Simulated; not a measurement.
# N2SbTh2, PBE: a self-consistent calculation at fixed positions

Program: an electronic-structure code (development build), plane waves with its own PAW datasets. The cell matches entry 2106251 of the Crystallography Open Database, at 1.039 times its volume per atom.

## Input

Lengths are in Å, energies in eV and positions fractional. Keys for the starting density, mixing and convergence are left out.

```yaml
crystal:
  lattice:
    - [0.0, 4.100594, 0.0]
    - [4.100594, 0.0, 0.0]
    - [2.050297, 2.050297, -6.871457]
  atoms:
    - { symbol: "N", position: [0.25, 0.75, 0.5] }
    - { symbol: "N", position: [0.75, 0.25, 0.5] }
    - { symbol: Sb, position: [0.0, 0.0, 0.0] }
    - { symbol: Th, position: [0.344, 0.344, 0.312] }
    - { symbol: Th, position: [0.656, 0.656, 0.688] }
kpoints:
  mp_grid: { grid: [5, 5, 3], shift: [0.0, 0.0, 0.0] }
magnetization:
  spin_polarized: false
scf:
  occupations: { method: fermi_dirac }
  lower_state_search: "off"
hamiltonian:
  pseudopotentials: { kind: paw }
  xc: pbe
basis:
  ecutwfc: 420
```

## Result

- Free energy: -33726.9875 eV per cell, -6745.3975 eV per atom (its zero depends on the PAW datasets)
- Energy extrapolated to zero smearing: -33726.9543 eV per cell
- Valence electrons: 49
- k-points at the start of the run: 24
- Spin: not polarised

Electrons near each atom are the smooth valence density's integral over a sphere (radii in Å: N 1.02, Sb 1.40, Th 1.40). The spheres may overlap, only waves up to 11 Å⁻¹ are summed, and the values aren't ionic charges.

| Atom | Electrons |
|---|---|
| N 1 | 4.87 |
| N 2 | 4.87 |
| Sb 3 | 13.08 |
| Th 4 | 8.58 |
| Th 5 | 8.58 |

Long-wave Fourier components of the smooth valence density, as its integral over the cell times exp(-iG·r), in electrons:

| h k l | d, Å | Re | Im |
|---|---|---|---|
| 0 0 1 | 6.872 | -3.39 | 0.00 |
| 0 1 0 | 3.929 | 4.25 | 0.00 |
| 0 1 1 | 3.929 | 4.25 | 0.00 |
| 1 0 0 | 3.929 | 4.25 | 0.00 |
| 1 0 1 | 3.929 | 4.25 | 0.00 |
| 0 0 2 | 3.436 | 10.7 | 0.00 |
| 0 1 2 | 3.055 | 16.8 | 0.00 |
| 0 1 -1 | 3.055 | 16.8 | 0.00 |
| 1 0 2 | 3.055 | 16.8 | 0.00 |
| 1 0 -1 | 3.055 | 16.8 | 0.00 |
| 1 1 1 | 2.900 | 8.94 | 0.00 |
| 1 -1 0 | 2.900 | 8.94 | 0.00 |
| 1 1 0 | 2.671 | 12.0 | 0.00 |
| 1 1 2 | 2.671 | 12.0 | 0.00 |

This state isn't known to be the ground state.
